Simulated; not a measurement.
# TlI2O2, a composed functional: a self-consistent calculation at fixed positions

Program: an electronic-structure code (development build), plane waves with its own PAW datasets. The cell is a known structure type with other elements put in, at an estimated volume. It was generated, and needn't be a real material.

## Input

Lengths are in Å, energies in eV and positions fractional. Keys for the starting density, mixing and convergence are left out.

```yaml
crystal:
  lattice:
    - [0.0, 4.031811, 0.0]
    - [3.870225, 0.0, 0.0]
    - [1.935112, 2.015906, -8.584364]
  atoms:
    - { symbol: Tl, position: [0.0, 0.0, 0.0] }
    - { symbol: I, position: [0.16072, 0.16072, 0.67856] }
    - { symbol: I, position: [0.83928, 0.83928, 0.32144] }
    - { symbol: O, position: [0.5, 0.0, 0.0] }
    - { symbol: O, position: [0.0, 0.5, 0.0] }
kpoints:
  mp_grid: { grid: [5, 5, 2], shift: [0.0, 0.5, 0.5] }
magnetization:
  spin_polarized: false
scf:
  occupations: { method: fermi_dirac }
  lower_state_search: "off"
hamiltonian:
  pseudopotentials: { kind: paw }
  xc: { exchange: slater, correlation: lyp }
basis:
  ecutwfc: 420
```

## Result

- Free energy: -26705.7954 eV per cell, -5341.1591 eV per atom (its zero depends on the PAW datasets)
- Energy extrapolated to zero smearing: -26705.6396 eV per cell
- Valence electrons: 59
- k-points at the start of the run: 25
- Spin: not polarised

Electrons near each atom are the smooth valence density's integral over a sphere (radii in Å: Tl 1.40, I 1.40, O 0.95). The spheres may overlap, only waves up to 11 Å⁻¹ are summed, and the values aren't ionic charges.

| Atom | Electrons |
|---|---|
| Tl 1 | 12.03 |
| I 2 | 14.92 |
| I 3 | 14.92 |
| O 4 | 5.53 |
| O 5 | 5.63 |

Long-wave Fourier components of the smooth valence density, as its integral over the cell times exp(-iG·r), in electrons:

| h k l | d, Å | Re | Im |
|---|---|---|---|
| 0 0 1 | 8.584 | 9.80 | 0.00 |
| 0 0 2 | 4.292 | 3.58 | 0.00 |
| 1 0 0 | 3.925 | 21.4 | 0.00 |
| 1 0 1 | 3.925 | 21.4 | 0.00 |
| 0 1 0 | 3.776 | 20.9 | 0.00 |
| 0 1 1 | 3.776 | 20.9 | 0.00 |
| 1 0 2 | 3.296 | -14.1 | 0.00 |
| 1 0 -1 | 3.296 | -14.1 | 0.00 |
| 0 1 -1 | 3.206 | -13.9 | 0.00 |
| 0 1 2 | 3.206 | -13.9 | 0.00 |
| 0 0 3 | 2.861 | 33.7 | 0.00 |
| 1 1 1 | 2.792 | 16.7 | 0.00 |
| 1 -1 0 | 2.792 | 16.7 | 0.00 |
| 1 1 0 | 2.655 | -9.87 | 0.00 |

This state isn't known to be the ground state.
